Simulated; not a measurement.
# PrBa2Ge2, r2SCAN: a self-consistent calculation at fixed positions

Program: an electronic-structure code (development build), plane waves with its own PAW datasets. The cell is a known structure type with other elements put in, at an estimated volume. It was generated, and needn't be a real material.

## Input

Lengths are in Å, energies in eV and positions fractional. Keys for the starting density, mixing and convergence are left out.

```yaml
crystal:
  lattice:
    - [0.0, 4.748364, 0.0]
    - [4.748364, 0.0, 0.0]
    - [2.374182, 2.374182, -6.22957]
  atoms:
    - { symbol: Pr, position: [0.0, 0.0, 0.0] }
    - { symbol: Ba, position: [0.75, 0.25, 0.5] }
    - { symbol: Ba, position: [0.25, 0.75, 0.5] }
    - { symbol: Ge, position: [0.3799, 0.3799, 0.2402] }
    - { symbol: Ge, position: [0.6201, 0.6201, 0.7598] }
kpoints:
  mp_grid: { grid: [4, 4, 3], shift: [0.0, 0.0, 0.0] }
magnetization:
  spin_polarized: false
scf:
  occupations: { method: cold, width: 0.0338 }
hamiltonian:
  pseudopotentials: { kind: paw }
  xc: r2scan
basis:
  ecutwfc: 500
```

## Result

- Free energy: -27480.1390 eV per cell, -5496.0278 eV per atom (its zero depends on the PAW datasets)
- Energy extrapolated to zero smearing: -27480.1350 eV per cell
- Valence electrons: 61
- k-points at the start of the run: 26 (the crystal's symmetry wasn't imposed)
- Spin: not polarised

Electrons near each atom are the smooth valence density's integral over a sphere (radii in Å: Pr 1.40, Ba 1.40, Ge 1.40). The spheres may overlap, only waves up to 11 Å⁻¹ are summed, and the values aren't ionic charges.

| Atom | Electrons |
|---|---|
| Pr 1 | 10.36 |
| Ba 2 | 7.64 |
| Ba 3 | 7.64 |
| Ge 4 | 13.08 |
| Ge 5 | 13.08 |

Long-wave Fourier components of the smooth valence density, as its integral over the cell times exp(-iG·r), in electrons:

| h k l | d, Å | Re | Im |
|---|---|---|---|
| 0 0 1 | 6.230 | -3.22 | 0.00 |
| 0 1 0 | 4.437 | -8.64 | 0.00 |
| 0 1 1 | 4.437 | -8.65 | 0.00 |
| 1 0 0 | 4.437 | -8.65 | 0.00 |
| 1 0 1 | 4.437 | -8.66 | 0.00 |
| 1 1 1 | 3.358 | 18.8 | 0.00 |
| 1 -1 0 | 3.358 | 18.8 | 0.00 |
| 0 1 2 | 3.126 | 18.7 | 0.00 |
| 0 1 -1 | 3.126 | 18.7 | 0.00 |
| 1 0 2 | 3.126 | 18.7 | 0.00 |
| 1 0 -1 | 3.126 | 18.7 | 0.00 |
| 0 0 2 | 3.115 | -6.70 | 0.00 |
| 1 1 0 | 2.956 | 13.2 | 0.00 |
| 1 1 2 | 2.956 | 13.1 | 0.00 |

This state isn't known to be the ground state.
